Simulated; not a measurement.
# Cu2Cl2Ag, HSE06: a self-consistent calculation at fixed positions

Program: an electronic-structure code (development build), plane waves with its own PAW datasets. The cell is a crystal's, with a point defect. It was generated, and needn't be a real material.

## Input

Lengths are in Å, energies in eV and positions fractional. Keys for the starting density, mixing and convergence are left out.

```yaml
crystal:
  lattice:
    - [-2.931587, 0.081729, 2.841428]
    - [2.907602, -0.027804, 2.817442]
    - [-0.109533, 5.638299, 0.053925]
  atoms:
    - { symbol: Cu, position: [0.984177, 0.03081, 0.039785], spin: 1.0 }
    - { symbol: Cu, position: [0.49613, 0.50584, 0.470834], spin: 1.0 }
    - { symbol: Cl, position: [0.941789, 0.524417, 0.250487] }
    - { symbol: Cl, position: [0.414803, 0.951455, 0.729371] }
    - { symbol: Ag, position: [0.334463, 0.51607, 0.968879] }
kpoints:
  mp_grid: { grid: [3, 3, 2], shift: [0, 0, 0] }
magnetization:
  spin_polarized: true
scf:
  occupations: { method: fermi_dirac }
hamiltonian:
  pseudopotentials: { kind: paw }
  xc: hse06
basis:
  ecutwfc: 420
```

## Result

The hybrid ran on the mesh above. Its free energy and density were then corrected to a 5×5×3 mesh, by adding the change that a PBE run showed between the two meshes.

- Free energy: -23000.7100 eV per cell, -4600.1420 eV per atom (its zero depends on the PAW datasets)
- Valence electrons: 71
- k-points at the start of the run: 10
- Spin: collinear, with every site's spin moment under 0.01 μB

Electrons near each atom are the smooth valence density's integral over a sphere (radii in Å: Cu 1.40, Cl 1.28, Ag 1.40). The spheres may overlap, only waves up to 11 Å⁻¹ are summed, and the values aren't ionic charges.

| Atom | Electrons |
|---|---|
| Cu 1 | 18.57 |
| Cu 2 | 18.53 |
| Cl 3 | 6.53 |
| Cl 4 | 6.41 |
| Ag 5 | 18.48 |

Long-wave Fourier components of the smooth valence density, as its integral over the cell times exp(-iG·r), in electrons:

| h k l | d, Å | Re | Im |
|---|---|---|---|
| 0 0 1 | 5.635 | 15.3 | -4.26 |
| 1 0 0 | 4.078 | -7.34 | -12.5 |
| 0 1 0 | 4.046 | -15.3 | 1.11 |
| 1 0 1 | 3.369 | 29.5 | -19.0 |
| 0 1 -1 | 3.307 | 17.2 | -6.32 |
| 0 1 1 | 3.267 | 14.3 | 1.74 |
| 1 0 -1 | 3.242 | 17.4 | -0.16 |
| 1 -1 0 | 2.918 | 27.3 | 13.9 |
| 1 1 0 | 2.829 | 30.3 | 5.14 |
| 0 0 2 | 2.817 | 30.7 | 2.05 |
| 1 -1 1 | 2.632 | 2.62 | 8.14 |
| 1 -1 -1 | 2.552 | 5.71 | 18.0 |
| 1 1 1 | 2.547 | 5.66 | 4.26 |
| 1 1 -1 | 2.509 | 6.97 | 11.5 |

This state isn't known to be the ground state.
